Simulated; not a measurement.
# CeCl2, r2SCAN: a self-consistent calculation at fixed positions

Program: an electronic-structure code (development build), plane waves with its own PAW datasets. The system is an isolated atom, molecule or cluster in a periodic box.

## Input

Lengths are in Å, energies in eV and positions fractional. Keys for the starting density, mixing and convergence are left out.

```yaml
crystal:
  lattice:
    - [16.034797, 0.0, 0.0]
    - [0.0, 16.034797, 0.0]
    - [0.0, 0.0, 16.034797]
  atoms:
    - { symbol: Ce, position: [0.5, 0.5, 0.5], spin: 1 }
    - { symbol: Cl, position: [0.649651882, 0.5, 0.603818078] }
    - { symbol: Cl, position: [0.350348118, 0.5, 0.603818078] }
kpoints:
  mp_grid: { grid: [1, 1, 1], shift: [0.0, 0.0, 0.0] }
magnetization:
  spin_polarized: true
scf:
  occupations: { method: fermi_dirac, width: 0.0204 }
hamiltonian:
  pseudopotentials: { kind: paw }
  xc: r2scan
basis:
  ecutwfc: 500
```

## Result

- Free energy: -8759.9501 eV per cell, -2919.9834 eV per atom (its zero depends on the PAW datasets)
- Energy extrapolated to zero smearing: -8759.9501 eV per cell
- Valence electrons: 26
- k-points at the start of the run: 1
- Spin: collinear
- Total spin moment of the cell: about 2.0 μB

Electrons near each atom are the smooth valence density's integral over a sphere (radii in Å: Ce 1.40, Cl 1.28). The spheres may overlap, only waves up to 11 Å⁻¹ are summed, and the values aren't ionic charges. The spin moments are the program's own, from other spheres that don't overlap.

| Atom | Electrons | Spin moment, μB |
|---|---|---|
| Ce 1 | 9.29 | 1.60 |
| Cl 2 | 6.16 | -0.02 |
| Cl 3 | 6.16 | -0.02 |

Long-wave Fourier components of the smooth valence density, as its integral over the cell times exp(-iG·r), in electrons:

| h k l | d, Å | Re | Im |
|---|---|---|---|
| 0 0 1 | 16.035 | -22.3 | 8.89 |
| 0 1 0 | 16.035 | -25.2 | 0.00 |
| 1 0 0 | 16.035 | -19.3 | 0.00 |
| 0 1 1 | 11.338 | 21.6 | -8.65 |
| 0 1 -1 | 11.338 | 21.6 | 8.65 |
| 1 0 1 | 11.338 | 17.0 | -5.14 |
| 1 0 -1 | 11.338 | 17.0 | 5.14 |
| 1 1 0 | 11.338 | 18.7 | 0.00 |
| 1 -1 0 | 11.338 | 18.7 | 0.00 |
| 1 1 1 | 9.258 | -16.5 | 5.00 |
| 1 1 -1 | 9.258 | -16.5 | -5.00 |
| 1 -1 1 | 9.258 | -16.5 | 5.00 |
| 1 -1 -1 | 9.258 | -16.5 | -5.00 |
| 0 0 2 | 8.017 | 13.4 | -13.0 |

This state isn't known to be the ground state.
